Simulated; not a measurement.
# Ce4Sb4Ag4, PBE: a self-consistent calculation at fixed positions

Program: an electronic-structure code (development build), plane waves with its own PAW datasets. The cell is a known structure type with other elements put in, then strained and with its atoms displaced. It was generated, and needn't be a real material.

## Input

Lengths are in Å, energies in eV and positions fractional. Keys for the starting density, mixing and convergence are left out.

```yaml
crystal:
  lattice:
    - [4.613549, 0.001587, 0.017313]
    - [-2.305395, 4.013192, -0.008876]
    - [0.062419, -0.000915, 16.582689]
  atoms:
    - { symbol: Ce, position: [0.034854, 0.045473, 0.00269] }
    - { symbol: Ce, position: [0.061501, 0.024379, 0.495171] }
    - { symbol: Sb, position: [0.366335, 0.735468, 0.092908] }
    - { symbol: Sb, position: [0.597456, 0.34154, 0.606195] }
    - { symbol: Sb, position: [0.284412, 0.679387, 0.38009] }
    - { symbol: Sb, position: [0.614856, 0.321023, 0.904716] }
    - { symbol: Ag, position: [0.691578, 0.378006, 0.15744] }
    - { symbol: Ag, position: [0.328804, 0.691681, 0.665065] }
    - { symbol: Ag, position: [0.727391, 0.36767, 0.343096] }
    - { symbol: Ag, position: [0.377392, 0.757721, 0.84281] }
    - { symbol: Ce, position: [0.969438, 0.949837, 0.251455] }
    - { symbol: Ce, position: [0.980481, 0.961792, 0.741171] }
kpoints:
  mp_grid: { grid: [5, 5, 1], shift: [0.5, 0.5, 0.0] }
magnetization:
  spin_polarized: false
scf:
  occupations: { method: fermi_dirac }
  lower_state_search: "off"
hamiltonian:
  pseudopotentials: { kind: paw }
  xc: pbe
basis:
  ecutwfc: 420
```

## Result

- Free energy: -82606.7374 eV per cell, -6883.8948 eV per atom (its zero depends on the PAW datasets)
- Energy extrapolated to zero smearing: -82606.1825 eV per cell
- Valence electrons: 184
- k-points at the start of the run: 13
- Spin: not polarised

Electrons near each atom are the smooth valence density's integral over a sphere (radii in Å: Ce 1.40, Sb 1.40, Ag 1.40). The spheres may overlap, only waves up to 11 Å⁻¹ are summed, and the values aren't ionic charges.

| Atom | Electrons |
|---|---|
| Ce 1 | 9.43 |
| Ce 2 | 9.36 |
| Sb 3 | 13.26 |
| Sb 4 | 13.29 |
| Sb 5 | 13.43 |
| Sb 6 | 13.31 |
| Ag 7 | 18.17 |
| Ag 8 | 18.27 |
| Ag 9 | 18.39 |
| Ag 10 | 18.22 |
| Ce 11 | 9.37 |
| Ce 12 | 9.36 |

Long-wave Fourier components of the smooth valence density, as its integral over the cell times exp(-iG·r), in electrons:

| h k l | d, Å | Re | Im |
|---|---|---|---|
| 0 0 1 | 16.582 | 2.13 | -0.85 |
| 0 0 2 | 8.291 | -15.2 | 0.66 |
| 0 0 3 | 5.527 | 10.2 | -1.96 |
| 0 0 4 | 4.146 | -48.3 | -0.44 |
| 0 1 0 | 4.014 | -15.8 | 9.99 |
| 1 0 0 | 4.001 | -26.0 | -2.11 |
| 1 -1 0 | 3.999 | -28.8 | -13.3 |
| 0 1 -1 | 3.901 | 23.3 | -9.07 |
| 0 1 1 | 3.901 | -12.4 | 12.0 |
| 1 0 1 | 3.895 | 16.3 | -9.96 |
| 1 -1 1 | 3.893 | -19.0 | 5.33 |
| 1 0 -1 | 3.884 | -32.6 | 16.9 |
| 1 -1 -1 | 3.882 | 16.4 | -0.61 |
| 0 1 -2 | 3.613 | 6.96 | -13.8 |

This state isn't known to be the ground state.
